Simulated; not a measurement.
# Bi2Pd4O8Li2, r2SCAN: a self-consistent calculation at fixed positions

Program: an electronic-structure code (development build), plane waves with its own PAW datasets. The cell is strained, with displaced atoms. It was generated, and needn't be a real material.

## Input

Lengths are in Å, energies in eV and positions fractional. Keys for the starting density, mixing and convergence are left out.

```yaml
crystal:
  lattice:
    - [7.003557, -0.077763, 0.02368]
    - [-0.077763, 7.042557, -0.058834]
    - [0.014924, -0.037081, 4.383813]
  atoms:
    - { symbol: Bi, position: [0.257253, 0.238391, 0.503808] }
    - { symbol: Bi, position: [0.756918, 0.740796, 0.511727] }
    - { symbol: Pd, position: [0.014227, 0.976215, 0.999668] }
    - { symbol: Pd, position: [0.496662, 0.991363, 0.008261] }
    - { symbol: Pd, position: [0.50725, 0.502954, 0.020286] }
    - { symbol: Pd, position: [0.002552, 0.504328, 0.002297] }
    - { symbol: O, position: [0.248486, 0.981815, 0.264971] }
    - { symbol: O, position: [0.517688, 0.255824, 0.233015] }
    - { symbol: O, position: [0.239663, 0.526058, 0.227302] }
    - { symbol: O, position: [0.977883, 0.264726, 0.226957] }
    - { symbol: O, position: [0.75669, 0.014785, 0.761868] }
    - { symbol: O, position: [0.021782, 0.740825, 0.767846] }
    - { symbol: O, position: [0.750413, 0.471209, 0.764201] }
    - { symbol: O, position: [0.475536, 0.746875, 0.770934] }
    - { symbol: Li, position: [0.755779, 0.243013, 0.489554] }
    - { symbol: Li, position: [0.241584, 0.755684, 0.493348] }
kpoints:
  mp_grid: { grid: [3, 3, 4], shift: [0.0, 0.5, 0.0] }
magnetization:
  spin_polarized: false
scf:
  occupations: { method: fermi_dirac }
  lower_state_search: "off"
hamiltonian:
  pseudopotentials: { kind: paw }
  xc: r2scan
basis:
  ecutwfc: 500
```

## Result

- Free energy: -57720.4831 eV per cell, -3607.5302 eV per atom (its zero depends on the PAW datasets)
- Energy extrapolated to zero smearing: -57720.4801 eV per cell
- Valence electrons: 156
- k-points at the start of the run: 19
- Spin: not polarised

Electrons near each atom are the smooth valence density's integral over a sphere (radii in Å: Bi 1.40, Pd 1.40, O 0.95, Li 1.40). The spheres may overlap, only waves up to 11 Å⁻¹ are summed, and the values aren't ionic charges.

| Atom | Electrons |
|---|---|
| Bi 1 | 12.82 |
| Bi 2 | 12.82 |
| Pd 3 | 17.48 |
| Pd 4 | 17.42 |
| Pd 5 | 17.49 |
| Pd 6 | 17.74 |
| O 7 | 5.76 |
| O 8 | 5.70 |
| O 9 | 5.68 |
| O 10 | 5.65 |
| O 11 | 5.64 |
| O 12 | 5.77 |
| O 13 | 5.68 |
| O 14 | 5.67 |
| Li 15 | 3.48 |
| Li 16 | 3.65 |

Long-wave Fourier components of the smooth valence density, as its integral over the cell times exp(-iG·r), in electrons:

| h k l | d, Å | Re | Im |
|---|---|---|---|
| 0 1 0 | 7.040 | -0.92 | 4.11 |
| 1 0 0 | 7.002 | 0.84 | -1.52 |
| 1 -1 0 | 5.021 | 10.9 | -6.19 |
| 1 1 0 | 4.911 | -12.4 | -0.91 |
| 0 0 1 | 4.383 | 35.4 | -1.95 |
| 0 1 -1 | 3.749 | 15.6 | 1.72 |
| 1 0 1 | 3.726 | -17.2 | 1.62 |
| 1 0 -1 | 3.704 | 17.3 | -2.61 |
| 0 1 1 | 3.693 | -18.9 | 4.65 |
| 0 2 0 | 3.520 | 28.1 | 2.48 |
| 2 0 0 | 3.501 | 28.3 | -1.66 |
| 1 -1 1 | 3.329 | -14.4 | 0.83 |
| 1 1 -1 | 3.282 | 13.6 | 1.71 |
| 1 -1 -1 | 3.275 | -13.6 | -0.46 |

This state isn't known to be the ground state.
